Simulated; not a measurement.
# SbZn2Na3O6, PBE: a self-consistent calculation at fixed positions

Program: an electronic-structure code (development build), plane waves with its own PAW datasets. The cell is disordered. It was generated, and needn't be a real material.

## Input

Lengths are in Å, energies in eV and positions fractional. Keys for the starting density, mixing and convergence are left out.

```yaml
crystal:
  lattice:
    - [5.622647, -1.175615, 0.651677]
    - [0.293093, 5.482628, 0.4331]
    - [1.078808, 0.326233, 5.417918]
  atoms:
    - { symbol: Sb, position: [0.175072, 0.330841, 0.388972] }
    - { symbol: Zn, position: [0.693737, 0.338166, 0.193138] }
    - { symbol: Zn, position: [0.276941, 0.720062, 0.024683] }
    - { symbol: Na, position: [0.99102, 0.679932, 0.705405] }
    - { symbol: Na, position: [0.530925, 0.637956, 0.544549] }
    - { symbol: Na, position: [0.116543, 0.183435, 0.927465] }
    - { symbol: O, position: [0.816515, 0.253329, 0.707301] }
    - { symbol: O, position: [0.578513, 0.023956, 0.931456] }
    - { symbol: O, position: [0.194267, 0.954768, 0.293943] }
    - { symbol: O, position: [0.910656, 0.76818, 0.193588] }
    - { symbol: O, position: [0.638928, 0.727305, 0.041293] }
    - { symbol: O, position: [0.358454, 0.012194, 0.571281] }
kpoints:
  mp_grid: { grid: [4, 4, 4], shift: [0.5, 0.0, 0.0] }
magnetization:
  spin_polarized: false
scf:
  occupations: { method: fermi_dirac }
  lower_state_search: "off"
hamiltonian:
  pseudopotentials: { kind: paw }
  xc: pbe
basis:
  ecutwfc: 420
```

## Result

- Free energy: -20973.1359 eV per cell, -1747.7613 eV per atom (its zero depends on the PAW datasets)
- Energy extrapolated to zero smearing: -20973.0667 eV per cell
- Valence electrons: 102
- k-points at the start of the run: 32
- Spin: not polarised

Electrons near each atom are the smooth valence density's integral over a sphere (radii in Å: Sb 1.40, Zn 1.40, Na 1.40, O 0.95). The spheres may overlap, only waves up to 11 Å⁻¹ are summed, and the values aren't ionic charges.

| Atom | Electrons |
|---|---|
| Sb 1 | 13.09 |
| Zn 2 | 10.89 |
| Zn 3 | 11.46 |
| Na 4 | 8.45 |
| Na 5 | 8.36 |
| Na 6 | 8.49 |
| O 7 | 5.46 |
| O 8 | 5.37 |
| O 9 | 5.47 |
| O 10 | 5.42 |
| O 11 | 5.42 |
| O 12 | 5.43 |

Long-wave Fourier components of the smooth valence density, as its integral over the cell times exp(-iG·r), in electrons:

| h k l | d, Å | Re | Im |
|---|---|---|---|
| 1 0 0 | 5.431 | 3.23 | -9.52 |
| 0 1 0 | 5.345 | -2.78 | 2.34 |
| 0 0 1 | 5.196 | 6.08 | -7.83 |
| 1 0 1 | 4.536 | -3.37 | 7.68 |
| 1 -1 0 | 4.243 | -3.75 | -1.41 |
| 0 1 1 | 4.158 | 2.31 | 12.3 |
| 1 1 0 | 3.486 | 0.69 | -13.6 |
| 1 1 1 | 3.475 | 8.20 | -2.59 |
| 1 -1 1 | 3.441 | -13.8 | -5.16 |
| 0 1 -1 | 3.405 | 10.1 | 2.50 |
| 1 0 -1 | 3.274 | 2.14 | 2.98 |
| 1 -1 -1 | 3.151 | -3.18 | 7.78 |
| 2 0 1 | 2.795 | -17.8 | 10.3 |
| 2 0 0 | 2.716 | -8.71 | -16.2 |

This state isn't known to be the ground state.
